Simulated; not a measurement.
# Pd2GdIn, PBE: a self-consistent calculation at fixed positions

Program: an electronic-structure code (development build), plane waves with its own PAW datasets. The cell is a known structure type with other elements put in, at an estimated volume. It was generated, and needn't be a real material.

## Input

Lengths are in Å, energies in eV and positions fractional. Keys for the starting density, mixing and convergence are left out.

```yaml
crystal:
  lattice:
    - [0.0, 3.300756, 3.300756]
    - [3.300756, 0.0, 3.300756]
    - [3.300756, 3.300756, 0.0]
  atoms:
    - { symbol: Pd, position: [0.25, 0.25, 0.25] }
    - { symbol: Pd, position: [0.75, 0.75, 0.75] }
    - { symbol: Gd, position: [0.0, 0.0, 0.0] }
    - { symbol: In, position: [0.5, 0.5, 0.5] }
kpoints:
  mp_grid: { grid: [5, 5, 5], shift: [0.0, 0.0, 0.0] }
magnetization:
  spin_polarized: false
scf:
  occupations: { method: fermi_dirac }
  lower_state_search: "off"
hamiltonian:
  pseudopotentials: { kind: paw }
  xc: pbe
basis:
  ecutwfc: 420
```

## Result

- Free energy: -28871.3711 eV per cell, -7217.8428 eV per atom (its zero depends on the PAW datasets)
- Energy extrapolated to zero smearing: -28870.9533 eV per cell
- Valence electrons: 67
- k-points at the start of the run: 10
- Spin: not polarised

Electrons near each atom are the smooth valence density's integral over a sphere (radii in Å: Pd 1.40, Gd 1.40, In 1.40). The spheres may overlap, only waves up to 11 Å⁻¹ are summed, and the values aren't ionic charges.

| Atom | Electrons |
|---|---|
| Pd 1 | 17.40 |
| Pd 2 | 17.40 |
| Gd 3 | 16.08 |
| In 4 | 11.64 |

Long-wave Fourier components of the smooth valence density, as its integral over the cell times exp(-iG·r), in electrons:

| h k l | d, Å | Re | Im |
|---|---|---|---|
| 0 0 1 | 3.811 | 3.51 | 0.00 |
| 0 1 0 | 3.811 | 3.51 | 0.00 |
| 1 0 0 | 3.811 | 3.51 | 0.00 |
| 1 1 1 | 3.811 | 3.51 | 0.00 |
| 0 1 1 | 3.301 | -5.48 | 0.00 |
| 1 0 1 | 3.301 | -5.48 | 0.00 |
| 1 1 0 | 3.301 | -5.48 | 0.00 |
| 0 1 -1 | 2.334 | 32.1 | 0.00 |
| 1 0 -1 | 2.334 | 32.1 | 0.00 |
| 1 1 2 | 2.334 | 32.1 | 0.00 |
| 1 2 1 | 2.334 | 32.1 | 0.00 |
| 1 -1 0 | 2.334 | 32.1 | 0.00 |
| 2 1 1 | 2.334 | 32.1 | 0.00 |
| 0 1 2 | 1.990 | 1.84 | 0.00 |

This state isn't known to be the ground state.
